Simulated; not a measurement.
# TiO, HSE06: a self-consistent calculation at fixed positions

Program: an electronic-structure code (development build), plane waves with its own PAW datasets. The cell is strained, with displaced atoms. It was generated, and needn't be a real material.

## Input

Lengths are in Å, energies in eV and positions fractional. Keys for the starting density, mixing and convergence are left out.

```yaml
crystal:
  lattice:
    - [0.060381, 2.143222, 2.105492]
    - [2.202542, 0.015193, 2.15068]
    - [2.126981, 2.112848, 0.090754]
  atoms:
    - { symbol: Ti, position: [0.000955, 0.977672, 0.999178], spin: 1.0 }
    - { symbol: O, position: [0.5179, 0.512226, 0.50636] }
kpoints:
  mp_grid: { grid: [7, 7, 7], shift: [0, 0, 0] }
magnetization:
  spin_polarized: true
scf:
  occupations: { method: fermi_dirac }
hamiltonian:
  pseudopotentials: { kind: paw }
  xc: hse06
basis:
  ecutwfc: 420
```

## Result

- Free energy: -3068.1569 eV per cell, -1534.0784 eV per atom (its zero depends on the PAW datasets)
- Energy extrapolated to zero smearing: -3068.1497 eV per cell
- Valence electrons: 18
- k-points at the start of the run: 172
- Spin: collinear
- Total spin moment of the cell: about -0.1 μB

Electrons near each atom are the smooth valence density's integral over a sphere (radii in Å: Ti 1.40, O 0.95). The spheres may overlap, only waves up to 11 Å⁻¹ are summed, and the values aren't ionic charges. The spin moments are the program's own, from other spheres that don't overlap.

| Atom | Electrons | Spin moment, μB |
|---|---|---|
| Ti 1 | 11.61 | -0.11 |
| O 2 | 5.87 | -0.01 |

Long-wave Fourier components of the smooth valence density, as its integral over the cell times exp(-iG·r), in electrons:

| h k l | d, Å | Re | Im |
|---|---|---|---|
| 1 1 1 | 2.503 | 2.42 | 1.79 |
| 0 1 0 | 2.478 | 2.30 | 1.18 |
| 1 0 0 | 2.409 | 2.29 | 0.39 |
| 0 0 1 | 2.362 | 2.16 | 0.18 |
| 0 1 1 | 2.131 | 8.46 | 0.38 |
| 1 0 1 | 2.120 | 8.46 | -0.50 |
| 1 1 0 | 2.079 | 8.16 | 0.08 |
| 1 2 1 | 1.539 | 4.93 | 0.28 |
| 1 -1 0 | 1.509 | 4.91 | -0.51 |
| 2 1 1 | 1.501 | 4.74 | -0.23 |
| 1 1 2 | 1.497 | 4.65 | -0.08 |
| 0 1 -1 | 1.468 | 4.50 | 0.30 |
| 1 0 -1 | 1.442 | 4.33 | -0.15 |
| 0 2 1 | 1.306 | 0.84 | 0.84 |

This state isn't known to be the ground state. A hybrid can settle in a wrong state on a partly filled d or f shell, so these values are doubtful.
